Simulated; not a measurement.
# Cr2O4, PBEsol +U: a self-consistent calculation at fixed positions

Program: an electronic-structure code (development build), plane waves with its own PAW datasets. The cell is a known structure type with other elements put in, at an estimated volume. It was generated, and needn't be a real material.

## Input

Lengths are in Å, energies in eV and positions fractional. Keys for the starting density, mixing and convergence are left out.

```yaml
crystal:
  lattice:
    - [4.49695022, 0.0, 0.0]
    - [0.0, 4.49695022, 0.0]
    - [0.0, 0.0, 2.95607777]
  atoms:
    - { symbol: Cr, position: [0.0, 0.0, 0.0], spin: 2.0 }
    - { symbol: Cr, position: [0.5, 0.5, 0.5], spin: 2.0 }
    - { symbol: O, position: [0.304, 0.304, 0.0] }
    - { symbol: O, position: [0.696, 0.696, 0.0] }
    - { symbol: O, position: [0.804, 0.196, 0.5] }
    - { symbol: O, position: [0.196, 0.804, 0.5] }
kpoints:
  mp_grid: { grid: [4, 4, 6], shift: [0.0, 0.0, 0.5] }
magnetization:
  spin_polarized: true
scf:
  occupations: { method: fermi_dirac }
hamiltonian:
  pseudopotentials: { kind: paw }
  xc: pbesol
  hubbard:
    projectors: all-electron-ortho-atomic
    sites: [{ species: Cr, l: d, u_eff: 2.26 }]
basis:
  ecutwfc: 420
```

## Result

- Free energy: -8939.3685 eV per cell, -1489.8948 eV per atom (its zero depends on the PAW datasets)
- Energy extrapolated to zero smearing: -8939.3475 eV per cell
- Valence electrons: 52
- k-points at the start of the run: 18
- Spin: collinear
- Total spin moment of the cell: about 4.0 μB

Electrons near each atom are the smooth valence density's integral over a sphere (radii in Å: Cr 1.40, O 0.95). The spheres may overlap, only waves up to 11 Å⁻¹ are summed, and the values aren't ionic charges. The spin moments are the program's own, from other spheres that don't overlap.

| Atom | Electrons | Spin moment, μB |
|---|---|---|
| Cr 1 | 14.41 | 1.97 |
| Cr 2 | 14.41 | 1.97 |
| O 3 | 5.68 | -0.20 |
| O 4 | 5.68 | -0.20 |
| O 5 | 5.68 | -0.20 |
| O 6 | 5.68 | -0.20 |

Long-wave Fourier components of the smooth valence density, as its integral over the cell times exp(-iG·r), in electrons:

| h k l | d, Å | Re | Im |
|---|---|---|---|
| 1 1 0 | 3.180 | 21.0 | 0.00 |
| 1 -1 0 | 3.180 | 21.0 | 0.00 |
| 0 1 1 | 2.470 | 10.9 | 0.00 |
| 0 1 -1 | 2.470 | 10.9 | 0.00 |
| 1 0 1 | 2.470 | 10.9 | 0.00 |
| 1 0 -1 | 2.470 | 10.9 | 0.00 |
| 0 2 0 | 2.248 | 4.03 | 0.00 |
| 2 0 0 | 2.248 | 4.03 | 0.00 |
| 1 1 1 | 2.165 | -11.8 | 0.00 |
| 1 1 -1 | 2.165 | -11.8 | 0.00 |
| 1 -1 1 | 2.165 | 11.8 | 0.00 |
| 1 -1 -1 | 2.165 | 11.8 | 0.00 |
| 1 2 0 | 2.011 | 7.19 | 0.00 |
| 1 -2 0 | 2.011 | -7.19 | 0.00 |

This state isn't known to be the ground state.
